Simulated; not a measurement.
# K2RuO2, revPBE with spin-orbit coupling: a self-consistent calculation at fixed positions

Program: an electronic-structure code (development build), plane waves with its own PAW datasets. The cell is a known structure type with other elements put in, then strained and with its atoms displaced. It was generated, and needn't be a real material.

## Input

Lengths are in Å, energies in eV and positions fractional. Keys for the starting density, mixing and convergence are left out.

```yaml
crystal:
  lattice:
    - [0.018623, 3.790999, -0.038034]
    - [3.686189, 0.018623, 0.033105]
    - [1.793917, 1.972009, -6.559886]
  atoms:
    - { symbol: K, position: [0.326257, 0.335961, 0.339807] }
    - { symbol: K, position: [0.679611, 0.663729, 0.660951] }
    - { symbol: Ru, position: [0.990816, 0.979915, 0.007779], spin: 2, spin_axis: [0.00491, 0.99994, -0.01003] }
    - { symbol: O, position: [0.140552, 0.150728, 0.72968] }
    - { symbol: O, position: [0.87437, 0.854248, 0.26649] }
kpoints:
  mp_grid: { grid: [5, 5, 3], shift: [0.0, 0.0, 0.0] }
magnetization:
  noncollinear: true
  spin_orbit: true
scf:
  occupations: { method: fermi_dirac, width: 0.0201 }
hamiltonian:
  pseudopotentials: { kind: paw_fr }
  xc: revpbe
basis:
  ecutwfc: 420
```

## Result

- Free energy: -10103.3475 eV per cell, -2020.6695 eV per atom (its zero depends on the PAW datasets)
- Energy extrapolated to zero smearing: -10103.3449 eV per cell
- Valence electrons: 46
- k-points at the start of the run: 75
- Spin: spinor wavefunctions
- Total spin moment of the cell: about (0.0, 0.0, 1.1) μB

Electrons near each atom are the smooth valence density's integral over a sphere (radii in Å: K 1.40, Ru 1.40, O 0.95). The spheres may overlap, only waves up to 11 Å⁻¹ are summed, and the values aren't ionic charges. The spin moments are the program's own, under a smooth weight round each atom that overlaps its neighbours', so an atom can show some of a neighbour's spin and they needn't add up to the total.

| Atom | Electrons | Spin moment (x, y, z), μB |
|---|---|---|
| K 1 | 7.94 | 0.00, 0.00, 0.01 |
| K 2 | 7.94 | 0.00, 0.00, 0.01 |
| Ru 3 | 15.86 | 0.02, 0.00, 0.68 |
| O 4 | 5.69 | 0.01, 0.00, 0.15 |
| O 5 | 5.81 | 0.00, 0.00, 0.19 |

Long-wave Fourier components of the smooth valence density, as its integral over the cell times exp(-iG·r), in electrons:

| h k l | d, Å | Re | Im |
|---|---|---|---|
| 0 0 1 | 6.556 | 4.80 | -0.64 |
| 1 0 1 | 3.661 | 11.5 | 0.02 |
| 1 0 0 | 3.622 | 12.4 | 0.40 |
| 0 1 0 | 3.565 | 10.7 | 1.25 |
| 0 1 1 | 3.531 | 12.7 | 0.84 |
| 0 0 2 | 3.278 | -3.49 | -1.28 |
| 1 0 2 | 2.893 | 11.8 | -0.42 |
| 0 1 -1 | 2.843 | 11.1 | 1.83 |
| 1 0 -1 | 2.835 | 11.5 | 1.23 |
| 0 1 2 | 2.793 | 11.7 | 0.17 |
| 1 1 1 | 2.656 | 25.5 | 0.52 |
| 1 -1 0 | 2.629 | 25.2 | -0.99 |
| 1 -1 1 | 2.463 | 2.10 | -0.79 |
| 1 1 2 | 2.463 | 2.95 | 0.77 |

This state isn't known to be the ground state.
